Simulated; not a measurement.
# Nd2Ti2SiC, a composed functional: a self-consistent calculation at fixed positions

Program: an electronic-structure code (development build), plane waves with its own PAW datasets. The cell is a known structure type with other elements put in, at an estimated volume. It was generated, and needn't be a real material.

## Input

Lengths are in Å, energies in eV and positions fractional. Keys for the starting density, mixing and convergence are left out.

```yaml
crystal:
  lattice:
    - [-2.0644815, 3.16263209, 4.62043308]
    - [4.12896401, 0.0, 0.0]
    - [2.0644815, 3.16263209, -4.62043308]
  atoms:
    - { symbol: Nd, position: [0.30941, 0.80941, 0.69059] }
    - { symbol: Nd, position: [0.69059, 0.19059, 0.30941] }
    - { symbol: Ti, position: [0.7949, 0.5, 0.7949] }
    - { symbol: Ti, position: [0.2051, 0.5, 0.2051] }
    - { symbol: Si, position: [0.0, 0.0, 0.0] }
    - { symbol: C, position: [0.5, 0.5, 0.5] }
kpoints:
  mp_grid: { grid: [4, 5, 4], shift: [0.5, 0.5, 0.5] }
magnetization:
  spin_polarized: false
scf:
  occupations: { method: fermi_dirac }
  lower_state_search: "off"
hamiltonian:
  pseudopotentials: { kind: paw }
  xc: { exchange: pbe, correlation: vwn5 }
basis:
  ecutwfc: 420
```

## Result

- Free energy: -20749.6537 eV per cell, -3458.2756 eV per atom (its zero depends on the PAW datasets)
- Energy extrapolated to zero smearing: -20749.0675 eV per cell
- Valence electrons: 60
- k-points at the start of the run: 26
- Spin: not polarised

Electrons near each atom are the smooth valence density's integral over a sphere (radii in Å: Nd 1.40, Ti 1.40, Si 1.40, C 1.06). The spheres may overlap, only waves up to 11 Å⁻¹ are summed, and the values aren't ionic charges.

| Atom | Electrons |
|---|---|
| Nd 1 | 11.60 |
| Nd 2 | 11.60 |
| Ti 3 | 11.54 |
| Ti 4 | 11.54 |
| Si 5 | 3.67 |
| C 6 | 4.04 |

Long-wave Fourier components of the smooth valence density, as its integral over the cell times exp(-iG·r), in electrons:

| h k l | d, Å | Re | Im |
|---|---|---|---|
| 0 0 1 | 5.220 | -2.84 | 0.00 |
| 1 0 0 | 5.220 | -2.84 | 0.00 |
| 1 0 -1 | 4.620 | 10.5 | 0.00 |
| 0 1 0 | 3.770 | -12.3 | 0.00 |
| 1 -1 -1 | 3.770 | -12.3 | 0.00 |
| 0 1 1 | 3.458 | -15.6 | 0.00 |
| 1 -1 0 | 3.458 | -15.6 | 0.00 |
| 1 0 1 | 3.163 | 5.17 | 0.00 |
| 1 0 -2 | 2.769 | 13.1 | 0.00 |
| 2 0 -1 | 2.769 | 13.1 | 0.00 |
| 0 1 -1 | 2.768 | 8.05 | 0.00 |
| 1 1 0 | 2.768 | 8.05 | 0.00 |
| 1 -1 -2 | 2.768 | 8.05 | 0.00 |
| 2 -1 -1 | 2.768 | 8.05 | 0.00 |

This state isn't known to be the ground state.
